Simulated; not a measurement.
# Sn4Pd4Ce4, PBEsol +U: a self-consistent calculation at fixed positions

Program: an electronic-structure code (development build), plane waves with its own PAW datasets. The cell matches entry 1525180 of the Crystallography Open Database, at 1.046 times its volume per atom.

## Input

Lengths are in Å, energies in eV and positions fractional. Keys for the starting density, mixing and convergence are left out.

```yaml
crystal:
  lattice:
    - [7.65544931, 0.0, 0.0]
    - [0.0, 4.77640751, 0.0]
    - [0.0, 0.0, 8.1051727]
  atoms:
    - { symbol: Sn, position: [0.301, 0.25, 0.41] }
    - { symbol: Sn, position: [0.199, 0.75, 0.91] }
    - { symbol: Sn, position: [0.801, 0.25, 0.09] }
    - { symbol: Sn, position: [0.699, 0.75, 0.59] }
    - { symbol: Pd, position: [0.199, 0.25, 0.09] }
    - { symbol: Pd, position: [0.301, 0.75, 0.59] }
    - { symbol: Pd, position: [0.699, 0.25, 0.41] }
    - { symbol: Pd, position: [0.801, 0.75, 0.91] }
    - { symbol: Ce, position: [0.0, 0.25, 0.7] }
    - { symbol: Ce, position: [0.5, 0.75, 0.2] }
    - { symbol: Ce, position: [0.5, 0.25, 0.8] }
    - { symbol: Ce, position: [0.0, 0.75, 0.3] }
kpoints:
  mp_grid: { grid: [3, 4, 3], shift: [0.5, 0.5, 0.5] }
magnetization:
  spin_polarized: false
scf:
  occupations: { method: methfessel_paxton, width: 0.1247 }
hamiltonian:
  pseudopotentials: { kind: paw }
  xc: pbesol
  hubbard:
    projectors: all-electron-ortho-atomic
    sites: [{ species: Ce, l: f, u_eff: 3.56 }]
basis:
  ecutwfc: 420
```

## Result

- Free energy: -77367.7619 eV per cell, -6447.3135 eV per atom (its zero depends on the PAW datasets)
- Energy extrapolated to zero smearing: -77367.7551 eV per cell
- Valence electrons: 176
- k-points at the start of the run: 8
- Spin: not polarised

Electrons near each atom are the smooth valence density's integral over a sphere (radii in Å: Sn 1.40, Pd 1.40, Ce 1.40). The spheres may overlap, only waves up to 11 Å⁻¹ are summed, and the values aren't ionic charges.

| Atom | Electrons |
|---|---|
| Sn 1 | 12.37 |
| Sn 2 | 12.37 |
| Sn 3 | 12.37 |
| Sn 4 | 12.37 |
| Pd 5 | 17.26 |
| Pd 6 | 17.26 |
| Pd 7 | 17.26 |
| Pd 8 | 17.26 |
| Ce 9 | 9.20 |
| Ce 10 | 9.20 |
| Ce 11 | 9.20 |
| Ce 12 | 9.20 |

Eigenvalues of the Hubbard occupation matrices (for one spin):

- Ce 9 4f: 0.01 0.01 0.01 0.01 0.02 0.02 0.40
- Ce 10 4f: 0.01 0.01 0.01 0.01 0.02 0.02 0.40
- Ce 11 4f: 0.01 0.01 0.01 0.01 0.02 0.02 0.40
- Ce 12 4f: 0.01 0.01 0.01 0.01 0.02 0.02 0.40

Long-wave Fourier components of the smooth valence density, as its integral over the cell times exp(-iG·r), in electrons:

| h k l | d, Å | Re | Im |
|---|---|---|---|
| 1 0 1 | 5.565 | 18.4 | 0.00 |
| 1 0 -1 | 5.565 | 18.4 | 0.00 |
| 0 1 1 | 4.115 | -26.3 | 0.00 |
| 0 1 -1 | 4.115 | 26.3 | 0.00 |
| 0 0 2 | 4.053 | 19.4 | 0.00 |
| 2 0 0 | 3.828 | -49.9 | 0.00 |
| 1 1 1 | 3.625 | -12.2 | 0.00 |
| 1 1 -1 | 3.625 | -12.2 | 0.00 |
| 1 -1 1 | 3.625 | 12.2 | 0.00 |
| 1 -1 -1 | 3.625 | 12.2 | 0.00 |
| 1 0 2 | 3.582 | -13.1 | 0.00 |
| 1 0 -2 | 3.582 | 13.1 | 0.00 |
| 2 0 1 | 3.461 | -4.73 | 0.00 |
| 2 0 -1 | 3.461 | 4.73 | 0.00 |

A later search on this cell and these settings reached a state 1.6 meV per atom lower, so the state above isn't the ground state.
